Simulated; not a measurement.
# O2Rb2Hg, a composed functional: a self-consistent calculation at fixed positions

Program: an electronic-structure code (development build), plane waves with its own PAW datasets. The cell is a known structure type with other elements put in, at an estimated volume, with no exact symmetry. It was generated, and needn't be a real material.

## Input

Lengths are in Å, energies in eV and positions fractional. Keys for the starting density, mixing and convergence are left out.

```yaml
crystal:
  lattice:
    - [-0.09111034, 3.93159737, 0.11479083]
    - [3.95455949, -0.09111034, 0.01788116]
    - [1.90100614, 1.72304231, -6.98550584]
  atoms:
    - { symbol: O, position: [0.128398, 0.156304, 0.72695] }
    - { symbol: O, position: [0.846517, 0.858451, 0.276143] }
    - { symbol: Rb, position: [0.333883, 0.324196, 0.328381] }
    - { symbol: Rb, position: [0.66062, 0.646739, 0.681059] }
    - { symbol: Hg, position: [0.990062, 0.986463, 0.00318] }
kpoints:
  mp_grid: { grid: [5, 5, 3], shift: [0.5, 0.0, 0.0] }
magnetization:
  spin_polarized: false
scf:
  occupations: { method: fermi_dirac }
  lower_state_search: "off"
hamiltonian:
  pseudopotentials: { kind: paw }
  xc:
    exchange: { pbe: { weight: 1.0, kappa: 1.264, mu: 0.2307 } }
    correlation: pbesol
basis:
  ecutwfc: 420
```

## Result

- Free energy: -21573.4476 eV per cell, -4314.6895 eV per atom (its zero depends on the PAW datasets)
- Energy extrapolated to zero smearing: -21573.4476 eV per cell
- Valence electrons: 50
- k-points at the start of the run: 38
- Spin: not polarised

Electrons near each atom are the smooth valence density's integral over a sphere (radii in Å: O 0.95, Rb 1.40, Hg 1.40). The spheres may overlap, only waves up to 11 Å⁻¹ are summed, and the values aren't ionic charges.

| Atom | Electrons |
|---|---|
| O 1 | 5.64 |
| O 2 | 5.65 |
| Rb 3 | 7.53 |
| Rb 4 | 7.53 |
| Hg 5 | 18.99 |

Long-wave Fourier components of the smooth valence density, as the integral over the cell of the density times exp(-iG·r), in electrons:

| h k l | d, Å | Re | Im |
|---|---|---|---|
| 0 0 1 | 7.043 | 9.47 | -0.14 |
| 1 0 0 | 3.837 | 15.6 | 1.33 |
| 0 1 0 | 3.815 | 15.1 | 0.45 |
| 0 1 1 | 3.794 | 16.3 | 0.21 |
| 1 0 1 | 3.725 | 15.6 | 1.16 |
| 0 0 2 | 3.521 | -1.83 | -0.01 |
| 1 0 -1 | 3.100 | 13.4 | 0.75 |
| 0 1 -1 | 3.039 | 12.8 | 2.64 |
| 0 1 2 | 3.007 | 13.5 | 1.31 |
| 1 0 2 | 2.929 | 12.8 | -0.50 |
| 1 -1 0 | 2.851 | 28.3 | 0.24 |
| 1 1 1 | 2.721 | 26.9 | 2.22 |
| 1 -1 -1 | 2.675 | 7.04 | 0.00 |
| 1 -1 1 | 2.612 | 6.27 | -0.35 |

This state isn't known to be the ground state.
